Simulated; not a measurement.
# Cu6S4K2, r2SCAN: a self-consistent calculation at fixed positions

Program: an electronic-structure code (development build), plane waves with its own PAW datasets. The cell is strained, with displaced atoms. It was generated, and needn't be a real material.

## Input

Lengths are in Å, energies in eV and positions fractional. Keys for the starting density, mixing and convergence are left out.

```yaml
crystal:
  lattice:
    - [0.059165, 4.115863, 0.007985]
    - [7.270766, -1.947181, -0.178552]
    - [3.401829, 0.033735, -7.487921]
  atoms:
    - { symbol: Cu, position: [0.074403, 0.118918, 0.613397] }
    - { symbol: Cu, position: [0.937458, 0.870742, 0.405885] }
    - { symbol: S, position: [0.188915, 0.389445, 0.314239] }
    - { symbol: S, position: [0.804655, 0.633819, 0.670735] }
    - { symbol: Cu, position: [0.685433, 0.366612, 0.571763] }
    - { symbol: Cu, position: [0.299217, 0.617246, 0.423879] }
    - { symbol: K, position: [0.149155, 0.278756, 0.95146] }
    - { symbol: K, position: [0.858923, 0.73248, 0.041638] }
    - { symbol: Cu, position: [0.609379, 0.202382, 0.359593] }
    - { symbol: Cu, position: [0.409801, 0.808994, 0.632663] }
    - { symbol: S, position: [0.5035, 0.058198, 0.762427] }
    - { symbol: S, position: [0.481298, 0.963886, 0.243127] }
kpoints:
  mp_grid: { grid: [5, 3, 3], shift: [0.5, 0.0, 0.0] }
magnetization:
  spin_polarized: false
scf:
  occupations: { method: fermi_dirac }
  lower_state_search: "off"
hamiltonian:
  pseudopotentials: { kind: paw }
  xc: r2scan
basis:
  ecutwfc: 500
```

## Result

- Free energy: -46501.8246 eV per cell, -3875.1520 eV per atom (its zero depends on the PAW datasets)
- Energy extrapolated to zero smearing: -46501.8242 eV per cell
- Valence electrons: 156
- k-points at the start of the run: 23
- Spin: not polarised

Electrons near each atom are the smooth valence density's integral over a sphere (radii in Å: Cu 1.40, S 1.32, K 1.40). The spheres may overlap, only waves up to 11 Å⁻¹ are summed, and the values aren't ionic charges.

| Atom | Electrons |
|---|---|
| Cu 1 | 18.68 |
| Cu 2 | 18.84 |
| S 3 | 5.45 |
| S 4 | 5.54 |
| Cu 5 | 18.79 |
| Cu 6 | 18.69 |
| K 7 | 7.84 |
| K 8 | 7.84 |
| Cu 9 | 18.60 |
| Cu 10 | 18.58 |
| S 11 | 5.59 |
| S 12 | 5.45 |

Long-wave Fourier components of the smooth valence density, as the integral over the cell of the density times exp(-iG·r), in electrons:

| h k l | d, Å | Re | Im |
|---|---|---|---|
| 0 0 1 | 7.404 | -73.4 | 0.82 |
| 0 1 0 | 6.572 | 12.2 | -0.94 |
| 0 1 1 | 6.523 | -1.80 | 2.43 |
| 0 1 -1 | 4.107 | -5.42 | -4.10 |
| 0 1 2 | 4.071 | -13.3 | 0.21 |
| 1 0 0 | 3.959 | -5.44 | -0.59 |
| 1 -1 0 | 3.895 | -5.51 | -1.93 |
| 0 0 2 | 3.702 | 21.0 | -0.47 |
| 1 0 1 | 3.691 | 14.2 | -0.40 |
| 1 -1 -1 | 3.654 | 13.6 | -2.05 |
| 0 2 1 | 3.650 | 4.85 | -2.31 |
| 1 0 -1 | 3.321 | 3.50 | -0.45 |
| 0 2 0 | 3.286 | -28.6 | 1.68 |
| 1 -1 1 | 3.271 | 8.04 | 4.87 |

This state isn't known to be the ground state.
